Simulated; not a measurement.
# Zn2Br4, LDA with spin-orbit coupling: a self-consistent calculation at fixed positions

Program: an electronic-structure code (development build), plane waves with its own PAW datasets. The cell is strained, with displaced atoms. It was generated, and needn't be a real material.

## Input

Lengths are in Å, energies in eV and positions fractional. Keys for the starting density, mixing and convergence are left out.

```yaml
crystal:
  lattice:
    - [5.773083, 3.391103, -0.035958]
    - [-1.951931, 3.438856, 0.075807]
    - [-0.075218, -2.19658, 5.96389]
  atoms:
    - { symbol: Zn, position: [0.993345, 0.018952, 0.023315] }
    - { symbol: Zn, position: [0.472975, 0.564397, 0.003883] }
    - { symbol: Br, position: [0.133102, 0.390739, 0.767099] }
    - { symbol: Br, position: [0.611334, 0.854592, 0.774571] }
    - { symbol: Br, position: [0.403647, 0.145011, 0.269374] }
    - { symbol: Br, position: [0.868098, 0.662044, 0.2405] }
kpoints:
  mp_grid: { grid: [3, 5, 3], shift: [0.5, 0.0, 0.5] }
magnetization:
  noncollinear: true
  spin_orbit: true
scf:
  occupations: { method: methfessel_paxton, width: 0.1763 }
hamiltonian:
  pseudopotentials: { kind: paw_fr }
  xc: lda
basis:
  ecutwfc: 420
```

## Result

- Free energy: -17273.5285 eV per cell, -2878.9214 eV per atom (its zero depends on the PAW datasets)
- Energy extrapolated to zero smearing: -17273.5285 eV per cell
- Valence electrons: 52
- k-points at the start of the run: 23
- Spin: spinor wavefunctions, with every site's spin moment under 0.01 μB

Electrons near each atom are the smooth valence density's integral over a sphere (radii in Å: Zn 1.40, Br 1.40). The spheres may overlap, only waves up to 11 Å⁻¹ are summed, and the values aren't ionic charges.

| Atom | Electrons |
|---|---|
| Zn 1 | 10.92 |
| Zn 2 | 11.15 |
| Br 3 | 6.03 |
| Br 4 | 6.07 |
| Br 5 | 6.02 |
| Br 6 | 6.05 |

Long-wave Fourier components of the smooth valence density, as its integral over the cell times exp(-iG·r), in electrons:

| h k l | d, Å | Re | Im |
|---|---|---|---|
| 1 0 0 | 6.568 | -1.30 | -0.98 |
| 0 0 1 | 5.992 | 22.3 | -1.86 |
| 1 0 -1 | 4.928 | -0.87 | 0.37 |
| 1 0 1 | 4.053 | 1.56 | -1.60 |
| 0 1 0 | 3.797 | 0.39 | 3.49 |
| 0 1 -1 | 3.709 | 0.63 | 5.47 |
| 1 1 -1 | 3.348 | 14.8 | -1.30 |
| 1 -1 0 | 3.346 | 16.8 | 6.32 |
| 2 0 0 | 3.284 | 18.0 | 3.48 |
| 1 1 0 | 3.232 | 4.40 | -1.31 |
| 2 0 -1 | 3.148 | 4.22 | 4.68 |
| 1 -1 1 | 3.124 | 3.89 | 4.95 |
| 0 0 2 | 2.996 | 5.46 | -1.02 |
| 1 0 -2 | 2.950 | -0.24 | 1.76 |

This state isn't known to be the ground state.
